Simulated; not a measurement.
# Sm2Ga2Nb4, r2SCAN: a self-consistent calculation at fixed positions

Program: an electronic-structure code (development build), plane waves with its own PAW datasets. The cell is a known structure type with other elements put in, at an estimated volume. It was generated, and needn't be a real material.

## Input

Lengths are in Å, energies in eV and positions fractional. Keys for the starting density, mixing and convergence are left out.

```yaml
crystal:
  lattice:
    - [4.00918, 0.0, 0.0]
    - [2.00459, -10.2786, 0.0]
    - [0.0, 0.0, -4.030767]
  atoms:
    - { symbol: Sm, position: [0.13863, 0.72274, 0.75] }
    - { symbol: Sm, position: [0.86137, 0.27726, 0.25] }
    - { symbol: Ga, position: [0.1538, 0.0, 0.0] }
    - { symbol: Ga, position: [0.8462, 0.0, 0.5] }
    - { symbol: Nb, position: [0.40698, 0.18604, 0.75] }
    - { symbol: Nb, position: [0.59302, 0.81396, 0.25] }
    - { symbol: Nb, position: [0.75016, 0.49968, 0.75] }
    - { symbol: Nb, position: [0.24984, 0.50032, 0.25] }
kpoints:
  mp_grid: { grid: [5, 2, 5], shift: [0.5, 0.0, 0.5] }
magnetization:
  spin_polarized: false
scf:
  occupations: { method: methfessel_paxton, width: 0.0178 }
hamiltonian:
  pseudopotentials: { kind: paw }
  xc: r2scan
basis:
  ecutwfc: 500
```

## Result

- Free energy: -42335.5445 eV per cell, -5291.9431 eV per atom (its zero depends on the PAW datasets)
- Energy extrapolated to zero smearing: -42335.5444 eV per cell
- Valence electrons: 110
- k-points at the start of the run: 26 (the crystal's symmetry wasn't imposed)
- Spin: not polarised

Electrons near each atom are the smooth valence density's integral over a sphere (radii in Å: Sm 1.40, Ga 1.40, Nb 1.40). The spheres may overlap, only waves up to 11 Å⁻¹ are summed, and the values aren't ionic charges.

| Atom | Electrons |
|---|---|
| Sm 1 | 14.01 |
| Sm 2 | 14.01 |
| Ga 3 | 12.39 |
| Ga 4 | 12.39 |
| Nb 5 | 11.31 |
| Nb 6 | 11.31 |
| Nb 7 | 11.36 |
| Nb 8 | 11.36 |

Long-wave Fourier components of the smooth valence density, as its integral over the cell times exp(-iG·r), in electrons:

| h k l | d, Å | Re | Im |
|---|---|---|---|
| 0 1 0 | 10.279 | 5.01 | 0.00 |
| 0 2 0 | 5.139 | 5.11 | 0.00 |
| 1 0 0 | 3.935 | 11.2 | 0.00 |
| 1 1 0 | 3.935 | 11.2 | 0.00 |
| 0 1 1 | 3.752 | -5.24 | -0.01 |
| 0 1 -1 | 3.752 | 5.24 | -0.01 |
| 1 2 0 | 3.460 | -3.05 | 0.00 |
| 1 -1 0 | 3.460 | -3.06 | 0.00 |
| 0 3 0 | 3.426 | -0.86 | 0.00 |
| 0 2 1 | 3.172 | 16.4 | 0.00 |
| 0 2 -1 | 3.172 | -16.4 | 0.00 |
| 1 3 0 | 2.870 | 16.9 | 0.00 |
| 1 -2 0 | 2.870 | 16.9 | 0.00 |
| 1 0 1 | 2.816 | 6.83 | -14.5 |

This state isn't known to be the ground state.
